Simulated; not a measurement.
# S4Al2Cu2, PBE: a self-consistent calculation at fixed positions

Program: an electronic-structure code (development build), plane waves with its own PAW datasets. The cell matches entry 1542201 of the Crystallography Open Database, at 1.036 times its volume per atom.

## Input

Lengths are in Å, energies in eV and positions fractional. Keys for the starting density, mixing and convergence are left out.

```yaml
crystal:
  lattice:
    - [-2.68769378, 2.68769378, 5.2721704]
    - [2.68769378, -2.68769378, 5.2721704]
    - [2.68769378, 2.68769378, -5.2721704]
  atoms:
    - { symbol: S, position: [0.375, 0.395, 0.52] }
    - { symbol: S, position: [0.605, 0.125, 0.98] }
    - { symbol: S, position: [0.875, 0.855, 0.48] }
    - { symbol: S, position: [0.145, 0.625, 0.02] }
    - { symbol: Al, position: [0.5, 0.5, 0.0] }
    - { symbol: Al, position: [0.25, 0.75, 0.5] }
    - { symbol: Cu, position: [0.0, 0.0, 0.0] }
    - { symbol: Cu, position: [0.75, 0.25, 0.5] }
kpoints:
  mp_grid: { grid: [4, 4, 5], shift: [0.0, 0.0, 0.5] }
magnetization:
  spin_polarized: false
scf:
  occupations: { method: fermi_dirac }
hamiltonian:
  pseudopotentials: { kind: paw }
  xc: pbe
basis:
  ecutwfc: 420
```

## Result

- Free energy: -17940.0277 eV per cell, -2242.5035 eV per atom (its zero depends on the PAW datasets)
- Energy extrapolated to zero smearing: -17940.0277 eV per cell
- Valence electrons: 68
- k-points at the start of the run: 27
- Spin: not polarised

Electrons near each atom are the smooth valence density's integral over a sphere (radii in Å: S 1.32, Al 1.40, Cu 1.40). The spheres may overlap, only waves up to 11 Å⁻¹ are summed, and the values aren't ionic charges.

| Atom | Electrons |
|---|---|
| S 1 | 5.53 |
| S 2 | 5.53 |
| S 3 | 5.53 |
| S 4 | 5.53 |
| Al 5 | 2.53 |
| Al 6 | 2.53 |
| Cu 7 | 18.58 |
| Cu 8 | 18.58 |

Long-wave Fourier components of the smooth valence density, as its integral over the cell times exp(-iG·r), in electrons:

| h k l | d, Å | Re | Im |
|---|---|---|---|
| 0 1 0 | 4.789 | 14.7 | -14.7 |
| 0 1 -1 | 4.789 | 14.7 | 14.7 |
| 1 0 0 | 4.789 | 14.7 | 14.7 |
| 1 0 -1 | 4.789 | 14.7 | -14.7 |
| 0 2 -1 | 3.083 | 30.5 | -11.0 |
| 1 1 0 | 3.083 | 30.5 | 11.0 |
| 1 1 -2 | 3.083 | 30.5 | 11.0 |
| 2 0 -1 | 3.083 | 30.5 | -11.0 |
| 1 2 -2 | 2.942 | 14.6 | -14.6 |
| 1 2 -1 | 2.942 | 14.6 | 14.6 |
| 2 1 -2 | 2.942 | 14.6 | 14.6 |
| 2 1 -1 | 2.942 | 14.6 | -14.6 |
| 1 -1 1 | 2.688 | 19.8 | 0.00 |
| 1 -1 -1 | 2.688 | 19.8 | 0.00 |

This state isn't known to be the ground state.
